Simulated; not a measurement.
# O8La4Au, a composed functional: a self-consistent calculation at fixed positions

Program: an electronic-structure code (development build), plane waves with its own PAW datasets. The cell is a crystal's, with a point defect. It was generated, and needn't be a real material.

## Input

Lengths are in Å, energies in eV and positions fractional. Keys for the starting density, mixing and convergence are left out.

```yaml
crystal:
  lattice:
    - [-5.833138, -0.123117, 0.14506]
    - [-0.122986, -5.823076, -0.063879]
    - [-0.09526, 2.980639, 6.718292]
  atoms:
    - { symbol: O, position: [0.732491, 0.753582, 0.981279] }
    - { symbol: O, position: [0.238248, 0.252761, 0.990844] }
    - { symbol: O, position: [0.766188, 0.261087, 0.008896] }
    - { symbol: O, position: [0.246307, 0.739667, 0.98739] }
    - { symbol: La, position: [0.005697, 0.178692, 0.321701] }
    - { symbol: La, position: [0.992941, 0.823562, 0.694726] }
    - { symbol: La, position: [0.524332, 0.361602, 0.70617] }
    - { symbol: La, position: [0.516292, 0.650725, 0.284827] }
    - { symbol: Au, position: [0.513595, 0.012901, 0.99246] }
    - { symbol: O, position: [0.741934, 0.996931, 0.489719] }
    - { symbol: O, position: [0.225179, 0.495336, 0.476087] }
    - { symbol: O, position: [0.253928, 0.991533, 0.500836] }
    - { symbol: O, position: [0.738835, 0.517818, 0.50336] }
kpoints:
  mp_grid: { grid: [3, 4, 3], shift: [0.0, 0.0, 0.5] }
magnetization:
  spin_polarized: false
scf:
  occupations: { method: fermi_dirac }
  lower_state_search: "off"
hamiltonian:
  pseudopotentials: { kind: paw }
  xc: { exchange: r2scan, correlation: pbesol }
basis:
  ecutwfc: 500
```

## Result

- Free energy: -42851.1040 eV per cell, -3296.2388 eV per atom (its zero depends on the PAW datasets)
- Energy extrapolated to zero smearing: -42850.9939 eV per cell
- Valence electrons: 111
- k-points at the start of the run: 19
- Spin: not polarised

Electrons near each atom are the smooth valence density's integral over a sphere (radii in Å: O 0.95, La 1.40, Au 1.40). The spheres may overlap, only waves up to 11 Å⁻¹ are summed, and the values aren't ionic charges.

| Atom | Electrons |
|---|---|
| O 1 | 5.67 |
| O 2 | 5.51 |
| O 3 | 5.57 |
| O 4 | 5.50 |
| La 5 | 8.23 |
| La 6 | 8.16 |
| La 7 | 8.10 |
| La 8 | 8.11 |
| Au 9 | 18.10 |
| O 10 | 5.71 |
| O 11 | 5.75 |
| O 12 | 5.66 |
| O 13 | 5.76 |

Long-wave Fourier components of the smooth valence density, as its integral over the cell times exp(-iG·r), in electrons:

| h k l | d, Å | Re | Im |
|---|---|---|---|
| 0 0 1 | 6.679 | 5.88 | 1.05 |
| 1 0 0 | 5.824 | -15.5 | 3.41 |
| 0 1 -1 | 5.379 | 16.8 | -2.31 |
| 0 1 0 | 5.290 | 12.5 | -0.08 |
| 1 0 1 | 4.500 | -17.3 | 0.16 |
| 1 0 -1 | 4.287 | -14.9 | 1.22 |
| 1 1 0 | 4.035 | -3.18 | -0.19 |
| 1 1 -1 | 3.992 | 1.32 | 1.67 |
| 1 -1 1 | 3.913 | 1.92 | 1.13 |
| 1 -1 0 | 3.807 | -2.12 | 1.10 |
| 0 1 -2 | 3.576 | 13.9 | -2.78 |
| 0 1 1 | 3.498 | 10.3 | -0.35 |
| 0 0 2 | 3.340 | 36.1 | 5.17 |
| 1 1 1 | 3.087 | -25.4 | 1.44 |

This state isn't known to be the ground state.
